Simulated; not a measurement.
# Se4Lu4, r2SCAN: a self-consistent calculation at fixed positions

Program: an electronic-structure code (development build), plane waves with its own PAW datasets. The cell is strained, with displaced atoms. It was generated, and needn't be a real material.

## Input

Lengths are in Å, energies in eV and positions fractional. Keys for the starting density, mixing and convergence are left out.

```yaml
crystal:
  lattice:
    - [-2.826439, -0.002376, 2.797006]
    - [2.826243, -5.66916, 2.801562]
    - [2.91232, 5.750487, 2.878137]
  atoms:
    - { symbol: Se, position: [0.011975, 0.244938, 0.75935] }
    - { symbol: Se, position: [0.993055, 0.751684, 0.273095] }
    - { symbol: Se, position: [0.501568, 0.252205, 0.23931] }
    - { symbol: Se, position: [0.494921, 0.762186, 0.772436] }
    - { symbol: Lu, position: [0.981663, 0.998392, 0.002202] }
    - { symbol: Lu, position: [0.996728, 0.501359, 0.511487] }
    - { symbol: Lu, position: [0.497165, 0.994436, 0.492052] }
    - { symbol: Lu, position: [0.517862, 0.513165, 0.002573] }
kpoints:
  mp_grid: { grid: [5, 3, 3], shift: [0.0, 0.5, 0.5] }
magnetization:
  spin_polarized: false
scf:
  occupations: { method: fermi_dirac }
  lower_state_search: "off"
hamiltonian:
  pseudopotentials: { kind: paw }
  xc: r2scan
basis:
  ecutwfc: 500
```

## Result

- Free energy: -80901.2415 eV per cell, -10112.6552 eV per atom (its zero depends on the PAW datasets)
- Energy extrapolated to zero smearing: -80901.1823 eV per cell
- Valence electrons: 164
- k-points at the start of the run: 23
- Spin: not polarised

Electrons near each atom are the smooth valence density's integral over a sphere (radii in Å: Se 1.40, Lu 1.40). The spheres may overlap, only waves up to 11 Å⁻¹ are summed, and the values aren't ionic charges.

| Atom | Electrons |
|---|---|
| Se 1 | 15.24 |
| Se 2 | 15.30 |
| Se 3 | 15.25 |
| Se 4 | 15.30 |
| Lu 5 | 22.92 |
| Lu 6 | 22.83 |
| Lu 7 | 22.88 |
| Lu 8 | 22.88 |

Long-wave Fourier components of the smooth valence density, as its integral over the cell times exp(-iG·r), in electrons:

| h k l | d, Å | Re | Im |
|---|---|---|---|
| 0 0 1 | 6.655 | 1.88 | -0.16 |
| 0 1 0 | 6.530 | 1.60 | 3.07 |
| 0 1 -1 | 5.709 | 0.11 | 0.30 |
| 0 1 1 | 4.036 | 0.27 | -1.65 |
| 1 0 0 | 3.976 | -0.05 | 3.86 |
| 0 1 -2 | 3.470 | 5.89 | -1.61 |
| 1 0 -1 | 3.427 | -5.36 | 1.48 |
| 0 2 -1 | 3.416 | -1.13 | -3.46 |
| 1 -1 0 | 3.408 | 0.60 | 1.06 |
| 1 0 1 | 3.400 | -1.52 | 6.47 |
| 1 1 0 | 3.384 | -1.60 | -2.45 |
| 0 0 2 | 3.327 | 27.0 | 4.54 |
| 0 2 0 | 3.265 | 25.7 | -0.06 |
| 1 1 -1 | 3.264 | 25.6 | -1.44 |

This state isn't known to be the ground state.
